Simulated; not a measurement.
# Pt4RhAsMn, PBE: a self-consistent calculation at fixed positions

Program: an electronic-structure code (development build), plane waves with its own PAW datasets. The cell is a crystal's, with a point defect. It was generated, and needn't be a real material.

## Input

Lengths are in Å, energies in eV and positions fractional. Keys for the starting density, mixing and convergence are left out.

```yaml
crystal:
  lattice:
    - [3.909598, 0.009012, -0.010551]
    - [0.009012, 3.888661, -0.003032]
    - [-0.019037, -0.00547, 6.997929]
  atoms:
    - { symbol: Pt, position: [0.002519, 0.506496, 0.28219] }
    - { symbol: Rh, position: [0.467298, 0.007181, 0.267178] }
    - { symbol: Pt, position: [0.035349, 0.480174, 0.715905] }
    - { symbol: Pt, position: [0.492132, 0.975746, 0.722415] }
    - { symbol: Pt, position: [0.985238, 0.014004, 0.012141] }
    - { symbol: As, position: [0.993163, 0.997983, 0.510556] }
    - { symbol: Mn, position: [0.500769, 0.511987, 0.999896] }
kpoints:
  mp_grid: { grid: [5, 5, 3], shift: [0.5, 0.0, 0.0] }
magnetization:
  spin_polarized: false
scf:
  occupations: { method: fermi_dirac }
  lower_state_search: "off"
hamiltonian:
  pseudopotentials: { kind: paw }
  xc: pbe
basis:
  ecutwfc: 420
```

## Result

- Free energy: -65249.9108 eV per cell, -9321.4158 eV per atom (its zero depends on the PAW datasets)
- Energy extrapolated to zero smearing: -65249.7279 eV per cell
- Valence electrons: 119
- k-points at the start of the run: 38
- Spin: not polarised

Electrons near each atom are the smooth valence density's integral over a sphere (radii in Å: Pt 1.40, Rh 1.40, As 1.40, Mn 1.40). The spheres may overlap, only waves up to 11 Å⁻¹ are summed, and the values aren't ionic charges.

| Atom | Electrons |
|---|---|
| Pt 1 | 17.16 |
| Rh 2 | 16.41 |
| Pt 3 | 17.24 |
| Pt 4 | 17.22 |
| Pt 5 | 17.12 |
| As 6 | 14.82 |
| Mn 7 | 14.49 |

Long-wave Fourier components of the smooth valence density, as its integral over the cell times exp(-iG·r), in electrons:

| h k l | d, Å | Re | Im |
|---|---|---|---|
| 0 0 1 | 6.998 | 5.23 | 0.25 |
| 1 0 0 | 3.909 | 13.1 | -4.61 |
| 0 1 0 | 3.889 | 12.3 | 0.21 |
| 0 0 2 | 3.499 | -11.4 | -5.21 |
| 1 0 -1 | 3.421 | -12.2 | 2.61 |
| 1 0 1 | 3.405 | -10.8 | 0.75 |
| 0 1 -1 | 3.401 | -7.75 | -0.32 |
| 0 1 1 | 3.397 | -8.67 | -0.46 |
| 1 1 0 | 2.763 | -10.3 | -2.29 |
| 1 -1 0 | 2.751 | -9.77 | 4.46 |
| 1 0 -2 | 2.614 | 10.0 | 7.14 |
| 0 1 -2 | 2.603 | 8.17 | 3.39 |
| 1 0 2 | 2.600 | 9.22 | 4.10 |
| 0 1 2 | 2.599 | 7.78 | -3.78 |

This state isn't known to be the ground state.
